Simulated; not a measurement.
# Na2O2Au, r2SCAN: a self-consistent calculation at fixed positions

Program: an electronic-structure code (development build), plane waves with its own PAW datasets. The cell is a known structure type with other elements put in, then strained and with its atoms displaced. It was generated, and needn't be a real material.

## Input

Lengths are in Å, energies in eV and positions fractional. Keys for the starting density, mixing and convergence are left out.

```yaml
crystal:
  lattice:
    - [-0.001177, 3.195996, 0.002752]
    - [4.704681, -0.001731, 0.006845]
    - [2.344595, 1.592903, -4.908475]
  atoms:
    - { symbol: Na, position: [0.312777, 0.31967, 0.349811] }
    - { symbol: Na, position: [0.664147, 0.67089, 0.645054] }
    - { symbol: O, position: [0.401942, 0.872578, 0.284197] }
    - { symbol: O, position: [0.665415, 0.11936, 0.708336] }
    - { symbol: Au, position: [0.011677, 0.993707, 0.011081] }
kpoints:
  mp_grid: { grid: [6, 4, 4], shift: [0.5, 0.0, 0.5] }
magnetization:
  spin_polarized: false
scf:
  occupations: { method: fermi_dirac }
  lower_state_search: "off"
hamiltonian:
  pseudopotentials: { kind: paw }
  xc: r2scan
basis:
  ecutwfc: 500
```

## Result

- Free energy: -17277.1257 eV per cell, -3455.4251 eV per atom (its zero depends on the PAW datasets)
- Energy extrapolated to zero smearing: -17277.0907 eV per cell
- Valence electrons: 49
- k-points at the start of the run: 48
- Spin: not polarised

Electrons near each atom are the smooth valence density's integral over a sphere (radii in Å: Na 1.40, O 0.95, Au 1.40). The spheres may overlap, only waves up to 11 Å⁻¹ are summed, and the values aren't ionic charges.

| Atom | Electrons |
|---|---|
| Na 1 | 8.40 |
| Na 2 | 8.41 |
| O 3 | 5.66 |
| O 4 | 5.60 |
| Au 5 | 17.99 |

Long-wave Fourier components of the smooth valence density, as its integral over the cell times exp(-iG·r), in electrons:

| h k l | d, Å | Re | Im |
|---|---|---|---|
| 0 0 1 | 4.913 | 3.51 | -1.27 |
| 0 1 0 | 4.248 | 15.6 | 0.55 |
| 0 1 1 | 4.239 | 13.5 | -0.46 |
| 1 0 0 | 3.041 | -0.24 | -0.02 |
| 1 0 1 | 3.038 | 0.81 | -1.29 |
| 0 1 -1 | 2.692 | 15.9 | 1.30 |
| 0 1 2 | 2.684 | 15.0 | -0.85 |
| 1 -1 0 | 2.645 | 15.0 | 1.30 |
| 1 1 1 | 2.643 | 14.9 | 1.72 |
| 0 0 2 | 2.457 | -0.69 | -1.76 |
| 0 2 1 | 2.352 | 27.5 | 1.48 |
| 1 1 0 | 2.330 | 2.24 | -1.10 |
| 1 -1 1 | 2.329 | 3.05 | -2.33 |
| 1 -1 -1 | 2.329 | 3.92 | -1.14 |

This state isn't known to be the ground state.
